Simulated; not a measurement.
# Ru2Si2Ho, PBE: a self-consistent calculation at fixed positions

Program: an electronic-structure code (development build), plane waves with its own PAW datasets. The cell is a known structure type with other elements put in, then strained and with its atoms displaced. It was generated, and needn't be a real material.

## Input

Lengths are in Å, energies in eV and positions fractional. Keys for the starting density, mixing and convergence are left out.

```yaml
crystal:
  lattice:
    - [0.076795, 4.118565, 0.142779]
    - [4.037614, 0.076795, -0.038554]
    - [2.102007, 1.931761, -4.565232]
  atoms:
    - { symbol: Ru, position: [0.708916, 0.295492, 0.445714] }
    - { symbol: Ru, position: [0.250597, 0.680017, 0.535942] }
    - { symbol: Si, position: [0.316791, 0.311428, 0.274257] }
    - { symbol: Si, position: [0.6661, 0.638835, 0.700301] }
    - { symbol: Ho, position: [0.92442, 0.998016, 0.041783] }
kpoints:
  mp_grid: { grid: [5, 5, 4], shift: [0.5, 0.5, 0.5] }
magnetization:
  spin_polarized: false
scf:
  occupations: { method: fermi_dirac }
  lower_state_search: "off"
hamiltonian:
  pseudopotentials: { kind: paw }
  xc: pbe
basis:
  ecutwfc: 420
```

## Result

- Free energy: -24347.1465 eV per cell, -4869.4293 eV per atom (its zero depends on the PAW datasets)
- Energy extrapolated to zero smearing: -24346.7987 eV per cell
- Valence electrons: 61
- k-points at the start of the run: 50
- Spin: not polarised

Electrons near each atom are the smooth valence density's integral over a sphere (radii in Å: Ru 1.40, Si 1.40, Ho 1.40). The spheres may overlap, only waves up to 11 Å⁻¹ are summed, and the values aren't ionic charges.

| Atom | Electrons |
|---|---|
| Ru 1 | 15.95 |
| Ru 2 | 15.88 |
| Si 3 | 4.40 |
| Si 4 | 4.40 |
| Ho 5 | 19.15 |

Long-wave Fourier components of the smooth valence density, as its integral over the cell times exp(-iG·r), in electrons:

| h k l | d, Å | Re | Im |
|---|---|---|---|
| 0 0 1 | 4.608 | -9.25 | -5.95 |
| 1 0 0 | 3.856 | 9.27 | 6.75 |
| 0 1 1 | 3.725 | 14.3 | -4.22 |
| 0 1 0 | 3.668 | 5.50 | -0.73 |
| 1 0 1 | 3.657 | 21.4 | 4.58 |
| 1 1 1 | 2.936 | -3.47 | -1.37 |
| 1 -1 0 | 2.825 | -2.69 | 4.77 |
| 1 0 -1 | 2.549 | 7.66 | 7.86 |
| 1 1 0 | 2.517 | 25.2 | 8.59 |
| 1 -1 -1 | 2.480 | 23.9 | 7.71 |
| 0 1 2 | 2.470 | 14.2 | -4.81 |
| 1 1 2 | 2.438 | 25.3 | 4.16 |
| 0 1 -1 | 2.420 | 21.2 | 3.34 |
| 1 0 2 | 2.381 | 2.68 | -2.73 |

This state isn't known to be the ground state.
